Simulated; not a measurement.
# Si2NdCo2, r2SCAN: a self-consistent calculation at fixed positions

Program: an electronic-structure code (development build), plane waves with its own PAW datasets. The cell is a slab in vacuum. It was generated, and needn't be a real material.

## Input

Lengths are in Å, energies in eV and positions fractional. Keys for the starting density, mixing and convergence are left out.

```yaml
crystal:
  lattice:
    - [3.93465, 0.0, 0.0]
    - [1.824583, 5.320203, 0.0]
    - [0.0, 0.0, 19.80027885]
  atoms:
    - { symbol: Si, position: [0.355892, 0.312832, 0.44928853] }
    - { symbol: Si, position: [0.557464, 0.899959, 0.50043391] }
    - { symbol: Nd, position: [0.891518, 0.285639, 0.57071312] }
    - { symbol: Co, position: [0.184063, 0.686435, 0.52549106] }
    - { symbol: Co, position: [0.7385, 0.550452, 0.42928688] }
kpoints:
  mp_grid: { grid: [5, 4, 1], shift: [0.0, 0.0, 0.0] }
magnetization:
  spin_polarized: false
scf:
  occupations: { method: fermi_dirac, width: 0.0341 }
  lower_state_search: standard
hamiltonian:
  pseudopotentials: { kind: paw }
  xc: r2scan
efield:
  axis: 3
  dipole_correction: true
  amplitude: -0.289
basis:
  ecutwfc: 500
```

## Result

- Free energy: -18880.3412 eV per cell, -3776.0682 eV per atom (its zero depends on the PAW datasets)
- Valence electrons: 56
- Spin: not polarised

Electrons near each atom are the smooth valence density's integral over a sphere (radii in Å: Si 1.40, Nd 1.40, Co 1.39). The spheres may overlap, only waves up to 11 Å⁻¹ are summed, and the values aren't ionic charges.

| Atom | Electrons |
|---|---|
| Si 1 | 3.34 |
| Si 2 | 3.50 |
| Nd 3 | 11.49 |
| Co 4 | 16.64 |
| Co 5 | 16.47 |

Long-wave Fourier components of the smooth valence density, as its integral over the cell times exp(-iG·r), in electrons:

| h k l | d, Å | Re | Im |
|---|---|---|---|
| 0 0 1 | 19.800 | -51.8 | 0.11 |
| 0 0 2 | 9.900 | 40.7 | -0.28 |
| 0 0 3 | 6.600 | -25.7 | 0.79 |
| 0 1 0 | 5.320 | -21.6 | 7.87 |
| 0 1 1 | 5.138 | 22.9 | -3.79 |
| 0 1 -1 | 5.138 | 16.6 | -12.9 |
| 0 0 4 | 4.950 | 10.4 | -1.99 |
| 0 1 2 | 4.686 | -19.7 | 1.54 |
| 0 1 -2 | 4.686 | -9.54 | 17.5 |
| 0 1 3 | 4.142 | 12.7 | -1.33 |
| 0 1 -3 | 4.142 | 2.50 | -20.1 |
| 0 0 5 | 3.960 | 1.96 | 4.03 |
| 1 0 0 | 3.722 | 8.31 | 5.38 |
| 1 0 1 | 3.658 | -2.43 | 0.45 |

This state isn't known to be the ground state.
